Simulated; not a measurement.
# As2Bi4, HSE06: a self-consistent calculation at fixed positions

Program: an electronic-structure code (development build), plane waves with its own PAW datasets. The cell is a known structure type with other elements put in, at an estimated volume. It was generated, and needn't be a real material.

## Input

Lengths are in Å, energies in eV and positions fractional. Keys for the starting density, mixing and convergence are left out.

```yaml
crystal:
  lattice:
    - [4.58632, 0.0, 0.0]
    - [0.0, 4.58632, 0.0]
    - [0.0, 0.0, 7.194274]
  atoms:
    - { symbol: As, position: [0.0, 0.5, 0.709] }
    - { symbol: As, position: [0.5, 0.0, 0.291] }
    - { symbol: Bi, position: [0.0, 0.0, 0.0] }
    - { symbol: Bi, position: [0.5, 0.5, 0.0] }
    - { symbol: Bi, position: [0.0, 0.5, 0.303] }
    - { symbol: Bi, position: [0.5, 0.0, 0.697] }
kpoints:
  mp_grid: { grid: [2, 2, 2], shift: [0, 0, 0] }
magnetization:
  spin_polarized: false
scf:
  occupations: { method: fermi_dirac }
hamiltonian:
  pseudopotentials: { kind: paw }
  xc: hse06
basis:
  ecutwfc: 420
```

## Result

The hybrid ran on the mesh above. Its free energy and density were then corrected to a 4×4×3 mesh, by adding the change that a PBE run showed between the two meshes.

- Free energy: -59313.0334 eV per cell, -9885.5056 eV per atom (its zero depends on the PAW datasets)
- Valence electrons: 90
- k-points at the start of the run: 6
- Spin: not polarised

Electrons near each atom are the smooth valence density's integral over a sphere (radii in Å: As 1.40, Bi 1.40). The spheres may overlap, only waves up to 11 Å⁻¹ are summed, and the values aren't ionic charges.

| Atom | Electrons |
|---|---|
| As 1 | 13.88 |
| As 2 | 13.88 |
| Bi 3 | 12.88 |
| Bi 4 | 12.88 |
| Bi 5 | 12.80 |
| Bi 6 | 12.80 |

Long-wave Fourier components of the smooth valence density, as its integral over the cell times exp(-iG·r), in electrons:

| h k l | d, Å | Re | Im |
|---|---|---|---|
| 0 0 1 | 7.194 | 10.6 | 0.00 |
| 0 1 1 | 3.867 | 0.00 | -3.69 |
| 0 1 -1 | 3.867 | 0.00 | 3.69 |
| 1 0 1 | 3.867 | 0.00 | 3.69 |
| 1 0 -1 | 3.867 | 0.00 | -3.69 |
| 0 0 2 | 3.597 | -15.4 | 0.00 |
| 1 1 0 | 3.243 | -21.1 | 0.00 |
| 1 -1 0 | 3.243 | -21.1 | 0.00 |
| 1 1 1 | 2.957 | 25.5 | 0.00 |
| 1 1 -1 | 2.957 | 25.5 | 0.00 |
| 1 -1 1 | 2.957 | 25.5 | 0.00 |
| 1 -1 -1 | 2.957 | 25.5 | 0.00 |
| 0 1 2 | 2.830 | 0.00 | 0.44 |
| 0 1 -2 | 2.830 | 0.00 | -0.44 |

This state isn't known to be the ground state.
